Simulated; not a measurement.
# S6PtRh, r2SCAN with spin-orbit coupling: a self-consistent calculation at fixed positions

Program: an electronic-structure code (development build), plane waves with its own PAW datasets. The cell is a known structure type with other elements put in, at an estimated volume. It was generated, and needn't be a real material.

## Input

Lengths are in Å, energies in eV and positions fractional. Keys for the starting density, mixing and convergence are left out.

```yaml
crystal:
  lattice:
    - [6.044339, 0.0, 0.0]
    - [-3.02217, 5.234552, 0.0]
    - [0.0, -3.489698, 5.632671]
  atoms:
    - { symbol: S, position: [0.239, 0.888, 0.76] }
    - { symbol: S, position: [0.872, 0.111, 0.76] }
    - { symbol: S, position: [0.649, 0.521, 0.76] }
    - { symbol: S, position: [0.761, 0.112, 0.24] }
    - { symbol: S, position: [0.128, 0.889, 0.24] }
    - { symbol: S, position: [0.351, 0.479, 0.24] }
    - { symbol: Pt, position: [0.0, 0.0, 0.0] }
    - { symbol: Rh, position: [0.5, 0.0, 0.5], spin: 1, spin_axis: [0.0, -0.52666, 0.85008] }
kpoints:
  mp_grid: { grid: [4, 4, 3], shift: [0.0, 0.5, 0.5] }
magnetization:
  noncollinear: true
  spin_orbit: true
scf:
  occupations: { method: gaussian, width: 0.1635 }
hamiltonian:
  pseudopotentials: { kind: paw_fr }
  xc: r2scan
basis:
  ecutwfc: 500
```

## Result

- Free energy: -24349.2804 eV per cell, -3043.6601 eV per atom (its zero depends on the PAW datasets)
- Energy extrapolated to zero smearing: -24349.2379 eV per cell
- Valence electrons: 71
- k-points at the start of the run: 24
- Spin: spinor wavefunctions
- Total spin moment of the cell: about (0.0, -2.4, 3.9) μB

Electrons near each atom are the smooth valence density's integral over a sphere (radii in Å: S 1.32, Pt 1.40, Rh 1.40). The spheres may overlap, only waves up to 11 Å⁻¹ are summed, and the values aren't ionic charges. The spin moments are the program's own, under a smooth weight round each atom that overlaps its neighbours', so an atom can show some of a neighbour's spin and they needn't add up to the total.

| Atom | Electrons | Spin moment (x, y, z), μB |
|---|---|---|
| S 1 | 5.25 | 0.00, -0.25, 0.40 |
| S 2 | 5.25 | 0.00, -0.24, 0.40 |
| S 3 | 5.25 | 0.00, -0.25, 0.40 |
| S 4 | 5.25 | 0.00, -0.25, 0.40 |
| S 5 | 5.25 | 0.00, -0.24, 0.40 |
| S 6 | 5.25 | 0.00, -0.25, 0.40 |
| Pt 7 | 17.71 | 0.00, -0.13, 0.21 |
| Rh 8 | 16.22 | 0.00, -0.19, 0.31 |

Long-wave Fourier components of the smooth valence density, as its integral over the cell times exp(-iG·r), in electrons:

| h k l | d, Å | Re | Im |
|---|---|---|---|
| 0 0 1 | 5.633 | 2.39 | 0.00 |
| 1 -1 0 | 5.000 | 2.03 | 0.00 |
| 1 0 0 | 5.000 | 2.03 | 0.00 |
| 0 1 -1 | 5.000 | 2.03 | 0.00 |
| 0 1 0 | 4.450 | 31.5 | 0.00 |
| 1 -1 1 | 4.450 | 31.5 | 0.00 |
| 1 0 -1 | 4.450 | 31.5 | 0.00 |
| 1 -1 -1 | 3.288 | 20.0 | 0.00 |
| 1 0 1 | 3.288 | 20.0 | 0.00 |
| 0 1 -2 | 3.288 | 20.0 | 0.00 |
| 1 -2 1 | 3.022 | 14.5 | 0.00 |
| 1 1 -1 | 3.022 | 14.5 | 0.00 |
| 2 -1 0 | 3.022 | 14.5 | 0.00 |
| 0 1 1 | 2.839 | -0.41 | 0.00 |

This state isn't known to be the ground state.
